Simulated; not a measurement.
# Pb2Sb2O4Cl2F, a composed functional: a self-consistent calculation at fixed positions

Program: an electronic-structure code (development build), plane waves with its own PAW datasets. The cell is a crystal's, with a point defect. It was generated, and needn't be a real material.

## Input

Lengths are in Å, energies in eV and positions fractional. Keys for the starting density, mixing and convergence are left out.

```yaml
crystal:
  lattice:
    - [5.578068, -0.117162, 0.088105]
    - [2.917059, -6.202193, 0.234989]
    - [-0.085668, 0.169901, -5.556237]
  atoms:
    - { symbol: Pb, position: [0.401225, 0.247459, 0.753683] }
    - { symbol: Pb, position: [0.595523, 0.74394, 0.251315] }
    - { symbol: Sb, position: [0.099752, 0.856521, 0.714476] }
    - { symbol: Sb, position: [0.895365, 0.142531, 0.278468] }
    - { symbol: O, position: [0.209451, 0.027561, 0.024637] }
    - { symbol: O, position: [0.797296, 0.999793, 0.537265] }
    - { symbol: O, position: [0.822939, 0.003269, 0.023861] }
    - { symbol: O, position: [0.198786, 0.043711, 0.51641] }
    - { symbol: Cl, position: [0.742548, 0.488215, 0.734931] }
    - { symbol: Cl, position: [0.221457, 0.509441, 0.233891] }
    - { symbol: F, position: [0.607714, 0.826003, 0.832725] }
kpoints:
  mp_grid: { grid: [4, 3, 3], shift: [0.5, 0.0, 0.0] }
magnetization:
  spin_polarized: false
scf:
  occupations: { method: fermi_dirac, width: 0.1411 }
  lower_state_search: "off"
hamiltonian:
  pseudopotentials: { kind: paw }
  xc:
    exchange: { pbe: { weight: 1.0, kappa: 0.701, mu: 0.2438 } }
    correlation: pbe
total_charge: -2
basis:
  ecutwfc: 420
```

## Result

- Free energy: -42117.5858 eV per cell, -3828.8714 eV per atom (its zero depends on the PAW datasets)
- Energy extrapolated to zero smearing: -42117.4773 eV per cell
- Valence electrons: 105
- k-points at the start of the run: 18
- Spin: not polarised

Electrons near each atom are the smooth valence density's integral over a sphere (radii in Å: Pb 1.40, Sb 1.40, O 0.95, Cl 1.28, F 0.96). The spheres may overlap, only waves up to 11 Å⁻¹ are summed, and the values aren't ionic charges.

| Atom | Electrons |
|---|---|
| Pb 1 | 11.92 |
| Pb 2 | 11.91 |
| Sb 3 | 13.68 |
| Sb 4 | 14.02 |
| O 5 | 5.68 |
| O 6 | 5.92 |
| O 7 | 5.87 |
| O 8 | 5.81 |
| Cl 9 | 6.34 |
| Cl 10 | 6.26 |
| F 11 | 6.76 |

Long-wave Fourier components of the smooth valence density, as its integral over the cell times exp(-iG·r), in electrons:

| h k l | d, Å | Re | Im |
|---|---|---|---|
| 0 1 0 | 6.131 | 28.9 | 3.20 |
| 0 0 1 | 5.546 | -1.30 | 5.78 |
| 1 1 0 | 5.152 | 9.90 | -3.62 |
| 1 0 0 | 4.998 | 4.21 | 3.98 |
| 0 1 -1 | 4.243 | 0.57 | -0.50 |
| 0 1 1 | 3.994 | -2.64 | 5.50 |
| 1 1 -1 | 3.878 | 3.84 | 4.09 |
| 1 0 -1 | 3.716 | -14.7 | 5.63 |
| 1 0 1 | 3.710 | 4.39 | -4.18 |
| 1 1 1 | 3.680 | -15.4 | -4.92 |
| 1 2 0 | 3.361 | 22.3 | -5.53 |
| 1 -1 0 | 3.234 | 17.6 | 5.96 |
| 0 2 0 | 3.066 | 1.92 | -0.16 |
| 1 2 -1 | 2.965 | 26.7 | -1.78 |

This state isn't known to be the ground state.
